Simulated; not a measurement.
# Br2Rb2F8, a composed functional: a self-consistent calculation at fixed positions

Program: an electronic-structure code (development build), plane waves with its own PAW datasets. The cell is strained, with displaced atoms. It was generated, and needn't be a real material.

## Input

Lengths are in Å, energies in eV and positions fractional. Keys for the starting density, mixing and convergence are left out.

```yaml
crystal:
  lattice:
    - [0.120014, 6.553441, 0.240611]
    - [6.166226, 0.120014, 0.115382]
    - [3.038108, 3.117742, -5.676341]
  atoms:
    - { symbol: Br, position: [0.487422, 0.022114, 0.001179] }
    - { symbol: Br, position: [0.003934, 0.542318, 0.98346] }
    - { symbol: Rb, position: [0.23757, 0.239262, 0.536592] }
    - { symbol: Rb, position: [0.758777, 0.762026, 0.479133] }
    - { symbol: F, position: [0.712761, 0.245947, 0.807984] }
    - { symbol: F, position: [0.271795, 0.442356, 0.778803] }
    - { symbol: F, position: [0.467072, 0.977109, 0.741022] }
    - { symbol: F, position: [0.004318, 0.766381, 0.759313] }
    - { symbol: F, position: [0.720934, 0.541697, 0.194623] }
    - { symbol: F, position: [0.260671, 0.746191, 0.191576] }
    - { symbol: F, position: [0.076932, 0.240773, 0.207795] }
    - { symbol: F, position: [0.565682, 0.018367, 0.236504] }
kpoints:
  mp_grid: { grid: [3, 3, 3], shift: [0.0, 0.5, 0.0] }
magnetization:
  spin_polarized: false
scf:
  occupations: { method: fermi_dirac, width: 0.0252 }
  lower_state_search: "off"
hamiltonian:
  pseudopotentials: { kind: paw }
  xc: { exchange: r2scan, correlation: pbesol }
basis:
  ecutwfc: 500
```

## Result

- Free energy: -18652.3033 eV per cell, -1554.3586 eV per atom (its zero depends on the PAW datasets)
- Energy extrapolated to zero smearing: -18652.3033 eV per cell
- Valence electrons: 88
- k-points at the start of the run: 14
- Spin: not polarised

Electrons near each atom are the smooth valence density's integral over a sphere (radii in Å: Br 1.40, Rb 1.40, F 0.96). The spheres may overlap, only waves up to 11 Å⁻¹ are summed, and the values aren't ionic charges.

| Atom | Electrons |
|---|---|
| Br 1 | 6.98 |
| Br 2 | 7.27 |
| Rb 3 | 7.49 |
| Rb 4 | 7.47 |
| F 5 | 6.84 |
| F 6 | 6.70 |
| F 7 | 6.69 |
| F 8 | 6.89 |
| F 9 | 6.73 |
| F 10 | 6.74 |
| F 11 | 6.70 |
| F 12 | 6.70 |

Long-wave Fourier components of the smooth valence density, as its integral over the cell times exp(-iG·r), in electrons:

| h k l | d, Å | Re | Im |
|---|---|---|---|
| 1 0 0 | 5.890 | -3.32 | -2.94 |
| 0 0 1 | 5.840 | 7.14 | 1.49 |
| 1 0 1 | 5.535 | 3.66 | -0.11 |
| 0 1 0 | 5.528 | 2.72 | -0.02 |
| 0 1 1 | 5.373 | 0.11 | -0.80 |
| 1 1 1 | 4.565 | -13.4 | 0.84 |
| 1 -1 0 | 4.405 | -11.4 | -1.67 |
| 1 1 0 | 3.738 | -20.1 | 3.55 |
| 1 -1 -1 | 3.559 | -22.9 | 0.56 |
| 1 -1 1 | 3.476 | -13.7 | -3.54 |
| 1 1 2 | 3.470 | -21.2 | 0.00 |
| 1 0 -1 | 3.458 | -3.38 | -0.04 |
| 0 1 -1 | 3.344 | -6.24 | -0.94 |
| 2 0 1 | 3.268 | -1.52 | 1.48 |

This state isn't known to be the ground state.
